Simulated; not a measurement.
# BaYb2NiO5, PBE: a self-consistent calculation at fixed positions

Program: an electronic-structure code (development build), plane waves with its own PAW datasets. The cell is disordered. It was generated, and needn't be a real material.

## Input

Lengths are in Å, energies in eV and positions fractional. Keys for the starting density, mixing and convergence are left out.

```yaml
crystal:
  lattice:
    - [4.796206, 0.382927, -0.146698]
    - [-0.033639, 5.107221, -0.154214]
    - [0.349868, 0.540699, 5.409192]
  atoms:
    - { symbol: Ba, position: [0.137685, 0.184206, 0.666522] }
    - { symbol: Yb, position: [0.635497, 0.024491, 0.023171] }
    - { symbol: Yb, position: [0.164536, 0.650075, 0.015433] }
    - { symbol: Ni, position: [0.7223, 0.629459, 0.368135] }
    - { symbol: O, position: [0.228584, 0.195607, 0.212501] }
    - { symbol: O, position: [0.843335, 0.262766, 0.301938] }
    - { symbol: O, position: [0.649327, 0.499827, 0.918349] }
    - { symbol: O, position: [0.010273, 0.964946, 0.295156] }
    - { symbol: O, position: [0.38302, 0.445913, 0.347348] }
kpoints:
  mp_grid: { grid: [4, 4, 4], shift: [0.5, 0.5, 0.5] }
magnetization:
  spin_polarized: false
scf:
  occupations: { method: fermi_dirac }
  lower_state_search: "off"
hamiltonian:
  pseudopotentials: { kind: paw }
  xc: pbe
basis:
  ecutwfc: 420
```

## Result

- Free energy: -42208.7078 eV per cell, -4689.8564 eV per atom (its zero depends on the PAW datasets)
- Energy extrapolated to zero smearing: -42208.6139 eV per cell
- Valence electrons: 106
- k-points at the start of the run: 32
- Spin: not polarised

Electrons near each atom are the smooth valence density's integral over a sphere (radii in Å: Ba 1.40, Yb 1.40, Ni 1.38, O 0.95). The spheres may overlap, only waves up to 11 Å⁻¹ are summed, and the values aren't ionic charges.

| Atom | Electrons |
|---|---|
| Ba 1 | 7.55 |
| Yb 2 | 22.29 |
| Yb 3 | 22.22 |
| Ni 4 | 17.64 |
| O 5 | 5.61 |
| O 6 | 5.60 |
| O 7 | 5.50 |
| O 8 | 5.63 |
| O 9 | 5.59 |

Long-wave Fourier components of the smooth valence density, as its integral over the cell times exp(-iG·r), in electrons:

| h k l | d, Å | Re | Im |
|---|---|---|---|
| 0 0 1 | 5.431 | 26.5 | -28.8 |
| 0 1 0 | 5.085 | -4.39 | 8.06 |
| 1 0 0 | 4.797 | 0.00 | 8.52 |
| 0 1 1 | 3.840 | 14.2 | 11.4 |
| 1 0 1 | 3.663 | 3.44 | -7.88 |
| 1 1 0 | 3.620 | -3.77 | 11.8 |
| 0 1 -1 | 3.595 | 7.29 | 4.90 |
| 1 0 -1 | 3.532 | -13.1 | -5.87 |
| 1 -1 0 | 3.372 | -2.76 | 4.01 |
| 1 1 1 | 3.122 | 1.33 | 34.6 |
| 1 1 -1 | 2.914 | 2.48 | 30.5 |
| 1 -1 -1 | 2.888 | -34.6 | 20.0 |
| 1 -1 1 | 2.842 | -37.2 | 3.04 |
| 0 0 2 | 2.715 | 18.2 | 13.4 |

This state isn't known to be the ground state.
